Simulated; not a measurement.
# H2Si2Te2, a composed functional: a self-consistent calculation at fixed positions

Program: an electronic-structure code (development build), plane waves with its own PAW datasets. The cell is a known structure type with other elements put in, then strained and with its atoms displaced. It was generated, and needn't be a real material.

## Input

Lengths are in Å, energies in eV and positions fractional. Keys for the starting density, mixing and convergence are left out.

```yaml
crystal:
  lattice:
    - [3.520184, 0.06296, 0.030005]
    - [0.06296, 3.56638, 0.000358]
    - [0.079549, 0.00095, 9.011215]
  atoms:
    - { symbol: H, position: [0.994377, 0.500691, 0.214922] }
    - { symbol: H, position: [0.496383, 0.000497, 0.790307] }
    - { symbol: Si, position: [0.014134, 0.006614, 0.001237] }
    - { symbol: Si, position: [0.501693, 0.506856, 0.996689] }
    - { symbol: Te, position: [0.99355, 0.495619, 0.643546] }
    - { symbol: Te, position: [0.496354, 0.011388, 0.353923] }
kpoints:
  mp_grid: { grid: [5, 5, 2], shift: [0.5, 0.0, 0.5] }
magnetization:
  spin_polarized: false
scf:
  occupations: { method: fermi_dirac }
  lower_state_search: "off"
hamiltonian:
  pseudopotentials: { kind: paw }
  xc: { exchange: { rpbe: 0.87, slater: 0.13 }, correlation: lda }
basis:
  ecutwfc: 420
```

## Result

- Free energy: -15360.4857 eV per cell, -2560.0809 eV per atom (its zero depends on the PAW datasets)
- Energy extrapolated to zero smearing: -15360.4275 eV per cell
- Valence electrons: 42
- k-points at the start of the run: 25
- Spin: not polarised

Electrons near each atom are the smooth valence density's integral over a sphere (radii in Å: H 0.66, Si 1.40, Te 1.40). The spheres may overlap, only waves up to 11 Å⁻¹ are summed, and the values aren't ionic charges.

| Atom | Electrons |
|---|---|
| H 1 | 0.53 |
| H 2 | 0.53 |
| Si 3 | 3.18 |
| Si 4 | 3.18 |
| Te 5 | 13.86 |
| Te 6 | 13.85 |

Long-wave Fourier components of the smooth valence density, as its integral over the cell times exp(-iG·r), in electrons:

| h k l | d, Å | Re | Im |
|---|---|---|---|
| 0 0 1 | 9.010 | -10.9 | -0.11 |
| 0 0 2 | 4.505 | -3.04 | 0.00 |
| 0 1 0 | 3.565 | -0.02 | -1.05 |
| 1 0 0 | 3.518 | -0.01 | 0.07 |
| 0 1 -1 | 3.315 | 0.52 | 15.2 |
| 0 1 1 | 3.314 | -0.18 | -13.9 |
| 1 0 1 | 3.297 | -0.62 | 14.3 |
| 1 0 -1 | 3.258 | 0.31 | -14.6 |
| 0 0 3 | 3.003 | 18.5 | 0.50 |
| 1 0 2 | 2.796 | 0.80 | -17.7 |
| 0 1 -2 | 2.796 | -0.62 | -17.2 |
| 0 1 2 | 2.795 | 0.12 | 17.7 |
| 1 0 -2 | 2.750 | -0.30 | 17.2 |
| 1 1 0 | 2.550 | -16.2 | -0.28 |

This state isn't known to be the ground state.
